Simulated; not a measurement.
# Ge8Li8, PBE: a self-consistent calculation at fixed positions

Program: an electronic-structure code (development build), plane waves with its own PAW datasets. The cell is strained, with displaced atoms. It was generated, and needn't be a real material.

## Input

Lengths are in Å, energies in eV and positions fractional. Keys for the starting density, mixing and convergence are left out.

```yaml
crystal:
  lattice:
    - [-0.04237, 0.009798, 5.883882]
    - [5.106235, -5.077879, 2.897908]
    - [5.045023, 4.974297, -2.969434]
  atoms:
    - { symbol: Ge, position: [0.550228, 0.169108, 0.058873] }
    - { symbol: Ge, position: [0.227123, 0.445172, 0.188832] }
    - { symbol: Ge, position: [0.163616, 0.337574, 0.440245] }
    - { symbol: Ge, position: [0.008594, 0.048615, 0.334292] }
    - { symbol: Ge, position: [0.418044, 0.840486, 0.930411] }
    - { symbol: Ge, position: [0.799754, 0.541366, 0.83135] }
    - { symbol: Ge, position: [0.851101, 0.664587, 0.576203] }
    - { symbol: Ge, position: [0.996621, 0.930374, 0.678794] }
    - { symbol: Li, position: [0.963936, 0.209034, 0.959037] }
    - { symbol: Li, position: [0.659649, 0.542877, 0.199973] }
    - { symbol: Li, position: [0.692257, 0.318214, 0.556759] }
    - { symbol: Li, position: [0.494724, 0.955729, 0.28674] }
    - { symbol: Li, position: [0.029452, 0.825345, 0.043183] }
    - { symbol: Li, position: [0.316817, 0.484202, 0.81577] }
    - { symbol: Li, position: [0.315242, 0.709011, 0.467801] }
    - { symbol: Li, position: [0.492183, 0.045202, 0.678242] }
kpoints:
  mp_grid: { grid: [4, 3, 3], shift: [0.5, 0.5, 0.0] }
magnetization:
  spin_polarized: false
scf:
  occupations: { method: fermi_dirac, width: 0.0264 }
  lower_state_search: "off"
hamiltonian:
  pseudopotentials: { kind: paw }
  xc: pbe
basis:
  ecutwfc: 420
```

## Result

- Free energy: -36001.0596 eV per cell, -2250.0662 eV per atom (its zero depends on the PAW datasets)
- Energy extrapolated to zero smearing: -36001.0565 eV per cell
- Valence electrons: 136
- k-points at the start of the run: 18
- Spin: not polarised

Electrons near each atom are the smooth valence density's integral over a sphere (radii in Å: Ge 1.40, Li 1.40). The spheres may overlap, only waves up to 11 Å⁻¹ are summed, and the values aren't ionic charges.

| Atom | Electrons |
|---|---|
| Ge 1 | 12.83 |
| Ge 2 | 12.90 |
| Ge 3 | 12.91 |
| Ge 4 | 12.86 |
| Ge 5 | 12.88 |
| Ge 6 | 12.88 |
| Ge 7 | 12.98 |
| Ge 8 | 12.97 |
| Li 9 | 2.63 |
| Li 10 | 2.56 |
| Li 11 | 2.61 |
| Li 12 | 2.61 |
| Li 13 | 2.60 |
| Li 14 | 2.59 |
| Li 15 | 2.60 |
| Li 16 | 2.57 |

Long-wave Fourier components of the smooth valence density, as its integral over the cell times exp(-iG·r), in electrons:

| h k l | d, Å | Re | Im |
|---|---|---|---|
| 0 1 0 | 7.219 | -0.73 | 0.61 |
| 0 0 1 | 7.073 | -0.53 | 1.88 |
| 1 0 -1 | 5.122 | -10.3 | -2.77 |
| 1 0 0 | 5.086 | 16.8 | -3.90 |
| 0 1 1 | 5.074 | -24.2 | -0.96 |
| 1 1 -1 | 5.072 | -11.2 | -1.13 |
| 1 1 0 | 5.059 | -12.9 | 1.73 |
| 0 1 -1 | 5.030 | 28.5 | -0.64 |
| 1 -1 -1 | 3.633 | -53.9 | 1.87 |
| 1 -1 0 | 3.612 | 9.59 | -4.36 |
| 0 2 0 | 3.610 | 14.0 | 4.85 |
| 1 0 -2 | 3.591 | -21.7 | -2.24 |
| 1 2 0 | 3.584 | 50.3 | 2.44 |
| 1 2 -1 | 3.580 | 15.1 | 2.92 |

This state isn't known to be the ground state.
